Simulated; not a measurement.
# La2In2Pd4, r2SCAN: a self-consistent calculation at fixed positions

Program: an electronic-structure code (development build), plane waves with its own PAW datasets. The cell is strained, with displaced atoms. It was generated, and needn't be a real material.

## Input

Lengths are in Å, energies in eV and positions fractional. Keys for the starting density, mixing and convergence are left out.

```yaml
crystal:
  lattice:
    - [2.417644, 3.932848, 0.133791]
    - [-2.390949, 3.917436, 0.102747]
    - [0.062522, 0.275041, 9.292835]
  atoms:
    - { symbol: La, position: [0.333691, 0.322488, 0.25071] }
    - { symbol: La, position: [0.650041, 0.685099, 0.755126] }
    - { symbol: In, position: [0.998311, 0.996916, 0.000193] }
    - { symbol: In, position: [0.996527, 0.001243, 0.490144] }
    - { symbol: Pd, position: [0.323165, 0.335601, 0.577566] }
    - { symbol: Pd, position: [0.652711, 0.674525, 0.073351] }
    - { symbol: Pd, position: [0.347917, 0.333103, 0.916936] }
    - { symbol: Pd, position: [0.678949, 0.648639, 0.426206] }
kpoints:
  mp_grid: { grid: [5, 5, 2], shift: [0.5, 0.0, 0.0] }
magnetization:
  spin_polarized: true
scf:
  occupations: { method: gaussian, width: 0.1606 }
hamiltonian:
  pseudopotentials: { kind: paw }
  xc: r2scan
basis:
  ecutwfc: 500
```

## Result

- Free energy: -51702.5607 eV per cell, -6462.8201 eV per atom (its zero depends on the PAW datasets)
- Energy extrapolated to zero smearing: -51702.5339 eV per cell
- Valence electrons: 120
- k-points at the start of the run: 26
- Spin: collinear, with every site's spin moment under 0.01 μB

Electrons near each atom are the smooth valence density's integral over a sphere (radii in Å: La 1.40, In 1.40, Pd 1.40). The spheres may overlap, only waves up to 11 Å⁻¹ are summed, and the values aren't ionic charges.

| Atom | Electrons |
|---|---|
| La 1 | 8.20 |
| La 2 | 8.22 |
| In 3 | 11.60 |
| In 4 | 11.60 |
| Pd 5 | 17.34 |
| Pd 6 | 17.38 |
| Pd 7 | 17.37 |
| Pd 8 | 17.37 |

Long-wave Fourier components of the smooth valence density, as the integral over the cell of the density times exp(-iG·r), in electrons:

| h k l | d, Å | Re | Im |
|---|---|---|---|
| 0 0 1 | 9.280 | 0.03 | 0.52 |
| 0 0 2 | 4.640 | 40.3 | 2.34 |
| 1 0 0 | 4.110 | -16.5 | 0.08 |
| 0 1 0 | 4.088 | -15.4 | -0.22 |
| 1 1 0 | 3.920 | -14.1 | -0.06 |
| 1 0 1 | 3.818 | 9.17 | -1.48 |
| 0 1 1 | 3.769 | 13.5 | 1.00 |
| 0 1 -1 | 3.713 | -9.74 | 2.19 |
| 1 0 -1 | 3.700 | -15.8 | 1.89 |
| 1 1 1 | 3.691 | -11.3 | -0.40 |
| 1 1 -1 | 3.536 | 14.3 | 1.45 |
| 1 0 2 | 3.143 | 4.99 | 2.51 |
| 0 1 2 | 3.098 | 6.04 | 0.62 |
| 0 0 3 | 3.093 | -1.36 | -1.13 |

This state isn't known to be the ground state.
